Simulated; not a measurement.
# ZrB4, r2SCANh: a self-consistent calculation at fixed positions

Program: an electronic-structure code (development build), plane waves with its own PAW datasets. The cell is a crystal's, with a point defect. It was generated, and needn't be a real material.

## Input

Lengths are in Å, energies in eV and positions fractional. Keys for the starting density, mixing and convergence are left out.

```yaml
crystal:
  lattice:
    - [1.586033, 2.664084, -3.450728]
    - [-1.544582, 2.656929, 0.013036]
    - [1.607369, 2.709956, 3.495944]
  atoms:
    - { symbol: Zr, position: [0.009589, 0.014365, 0.985321] }
    - { symbol: B, position: [0.419377, 0.319556, 0.90781] }
    - { symbol: B, position: [0.917417, 0.329974, 0.426327] }
    - { symbol: B, position: [0.095383, 0.670817, 0.577264] }
    - { symbol: B, position: [0.591714, 0.662829, 0.075381] }
kpoints:
  mp_grid: { grid: [3, 4, 3], shift: [0, 0, 0] }
magnetization:
  spin_polarized: false
scf:
  occupations: { method: fermi_dirac }
hamiltonian:
  pseudopotentials: { kind: paw }
  xc: r2scanh
basis:
  ecutwfc: 500
```

## Result

The hybrid ran on the mesh above. Its free energy and density were then corrected to a 4×7×4 mesh, by adding the change that an r2SCAN run showed between the two meshes.

- Free energy: -4820.9149 eV per cell, -964.1830 eV per atom (its zero depends on the PAW datasets)
- Valence electrons: 24
- k-points at the start of the run: 19
- Spin: not polarised

Electrons near each atom are the smooth valence density's integral over a sphere (radii in Å: Zr 1.40, B 1.15). The spheres may overlap, only waves up to 11 Å⁻¹ are summed, and the values aren't ionic charges.

| Atom | Electrons |
|---|---|
| Zr 1 | 10.25 |
| B 2 | 3.12 |
| B 3 | 3.05 |
| B 4 | 3.12 |
| B 5 | 3.06 |

Long-wave Fourier components of the smooth valence density, as its integral over the cell times exp(-iG·r), in electrons:

| h k l | d, Å | Re | Im |
|---|---|---|---|
| 0 0 1 | 4.318 | 8.01 | 1.01 |
| 1 0 0 | 4.269 | 8.04 | -0.51 |
| 1 0 -1 | 3.473 | 0.03 | -0.68 |
| 0 1 1 | 2.819 | 5.54 | -0.01 |
| 1 1 0 | 2.802 | 5.28 | -0.81 |
| 1 0 1 | 2.731 | 2.82 | 0.24 |
| 0 1 0 | 2.685 | 3.04 | -0.52 |
| 1 1 1 | 2.671 | 2.80 | -0.35 |
| 0 0 2 | 2.159 | 5.16 | 0.72 |
| 1 0 -2 | 2.141 | 3.32 | -0.69 |
| 2 0 0 | 2.134 | 4.86 | -0.51 |
| 0 1 2 | 2.131 | 4.76 | 0.42 |
| 1 -1 -1 | 2.126 | 4.83 | -0.35 |
| 1 1 -1 | 2.123 | 4.49 | -0.87 |

This state isn't known to be the ground state.
